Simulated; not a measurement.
# Dy2Te2Si2, PBE: a self-consistent calculation at fixed positions

Program: an electronic-structure code (development build), plane waves with its own PAW datasets. The cell is a known structure type with other elements put in, then strained and with its atoms displaced. It was generated, and needn't be a real material.

## Input

Lengths are in Å, energies in eV and positions fractional. Keys for the starting density, mixing and convergence are left out.

```yaml
crystal:
  lattice:
    - [3.839486, 0.067715, -0.041033]
    - [0.067715, 3.91116, -0.066549]
    - [-0.105518, -0.171132, 9.928958]
  atoms:
    - { symbol: Dy, position: [0.318047, 0.176273, 0.711603] }
    - { symbol: Dy, position: [0.800082, 0.76207, 0.260902] }
    - { symbol: Te, position: [0.296794, 0.286648, 0.153407] }
    - { symbol: Te, position: [0.726469, 0.763085, 0.829135] }
    - { symbol: Si, position: [0.775657, 0.241882, 0.517064] }
    - { symbol: Si, position: [0.270818, 0.767121, 0.503251] }
kpoints:
  mp_grid: { grid: [5, 5, 2], shift: [0.0, 0.5, 0.0] }
magnetization:
  spin_polarized: false
scf:
  occupations: { method: fermi_dirac }
  lower_state_search: "off"
hamiltonian:
  pseudopotentials: { kind: paw }
  xc: pbe
basis:
  ecutwfc: 420
```

## Result

- Free energy: -36437.5527 eV per cell, -6072.9254 eV per atom (its zero depends on the PAW datasets)
- Energy extrapolated to zero smearing: -36436.8580 eV per cell
- Valence electrons: 80
- k-points at the start of the run: 26
- Spin: not polarised

Electrons near each atom are the smooth valence density's integral over a sphere (radii in Å: Dy 1.40, Te 1.40, Si 1.40). The spheres may overlap, only waves up to 11 Å⁻¹ are summed, and the values aren't ionic charges.

| Atom | Electrons |
|---|---|
| Dy 1 | 18.29 |
| Dy 2 | 17.99 |
| Te 3 | 14.26 |
| Te 4 | 14.29 |
| Si 5 | 3.22 |
| Si 6 | 3.25 |

Long-wave Fourier components of the smooth valence density, as its integral over the cell times exp(-iG·r), in electrons:

| h k l | d, Å | Re | Im |
|---|---|---|---|
| 0 0 1 | 9.923 | 2.87 | 0.84 |
| 0 0 2 | 4.962 | -37.4 | -7.36 |
| 0 1 0 | 3.908 | 6.44 | 1.72 |
| 1 0 0 | 3.837 | -6.51 | 0.87 |
| 0 1 -1 | 3.678 | -11.4 | -6.91 |
| 1 0 -1 | 3.604 | -9.32 | 10.4 |
| 0 1 1 | 3.595 | 5.47 | 9.22 |
| 1 0 1 | 3.554 | 6.33 | -7.50 |
| 0 0 3 | 3.308 | -10.8 | 0.38 |
| 0 1 -2 | 3.121 | 18.9 | -4.65 |
| 1 0 -2 | 3.066 | 26.1 | -8.22 |
| 0 1 2 | 3.021 | -29.3 | -4.31 |
| 1 0 2 | 3.006 | -20.5 | 0.66 |
| 1 1 0 | 2.786 | -37.7 | 7.64 |

This state isn't known to be the ground state.
